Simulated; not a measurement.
# SbPr, a composed functional: a self-consistent calculation at fixed positions

Program: an electronic-structure code (development build), plane waves with its own PAW datasets. The cell is a known structure type with other elements put in, at an estimated volume. It was generated, and needn't be a real material.

## Input

Lengths are in Å, energies in eV and positions fractional. Keys for the starting density, mixing and convergence are left out.

```yaml
crystal:
  lattice:
    - [0.0, 3.109541, 3.109541]
    - [3.109541, 0.0, 3.109541]
    - [3.109541, 3.109541, 0.0]
  atoms:
    - { symbol: Sb, position: [0.0, 0.0, 0.0] }
    - { symbol: Pr, position: [0.5, 0.5, 0.5] }
kpoints:
  mp_grid: { grid: [5, 5, 5], shift: [0.0, 0.0, 0.0] }
magnetization:
  spin_polarized: false
scf:
  occupations: { method: fermi_dirac, width: 0.068 }
  lower_state_search: "off"
hamiltonian:
  pseudopotentials: { kind: paw }
  xc: { exchange: pbe, correlation: pbe }
basis:
  ecutwfc: 420
```

## Result

- Free energy: -13420.5697 eV per cell, -6710.2848 eV per atom (its zero depends on the PAW datasets)
- Energy extrapolated to zero smearing: -13420.4323 eV per cell
- Valence electrons: 28
- k-points at the start of the run: 10
- Spin: not polarised

Electrons near each atom are the smooth valence density's integral over a sphere (radii in Å: Sb 1.40, Pr 1.40). The spheres may overlap, only waves up to 11 Å⁻¹ are summed, and the values aren't ionic charges.

| Atom | Electrons |
|---|---|
| Sb 1 | 13.32 |
| Pr 2 | 10.43 |

Long-wave Fourier components of the smooth valence density, as its integral over the cell times exp(-iG·r), in electrons:

| h k l | d, Å | Re | Im |
|---|---|---|---|
| 0 0 1 | 3.591 | 3.27 | 0.00 |
| 0 1 0 | 3.591 | 3.27 | 0.00 |
| 1 0 0 | 3.591 | 3.27 | 0.00 |
| 1 1 1 | 3.591 | 3.27 | 0.00 |
| 0 1 1 | 3.110 | 15.0 | 0.00 |
| 1 0 1 | 3.110 | 15.0 | 0.00 |
| 1 1 0 | 3.110 | 15.0 | 0.00 |
| 0 1 -1 | 2.199 | 9.65 | 0.00 |
| 1 0 -1 | 2.199 | 9.65 | 0.00 |
| 1 1 2 | 2.199 | 9.65 | 0.00 |
| 1 -1 0 | 2.199 | 9.65 | 0.00 |
| 1 2 1 | 2.199 | 9.65 | 0.00 |
| 2 1 1 | 2.199 | 9.65 | 0.00 |
| 0 1 2 | 1.875 | 3.36 | 0.00 |

This state isn't known to be the ground state.
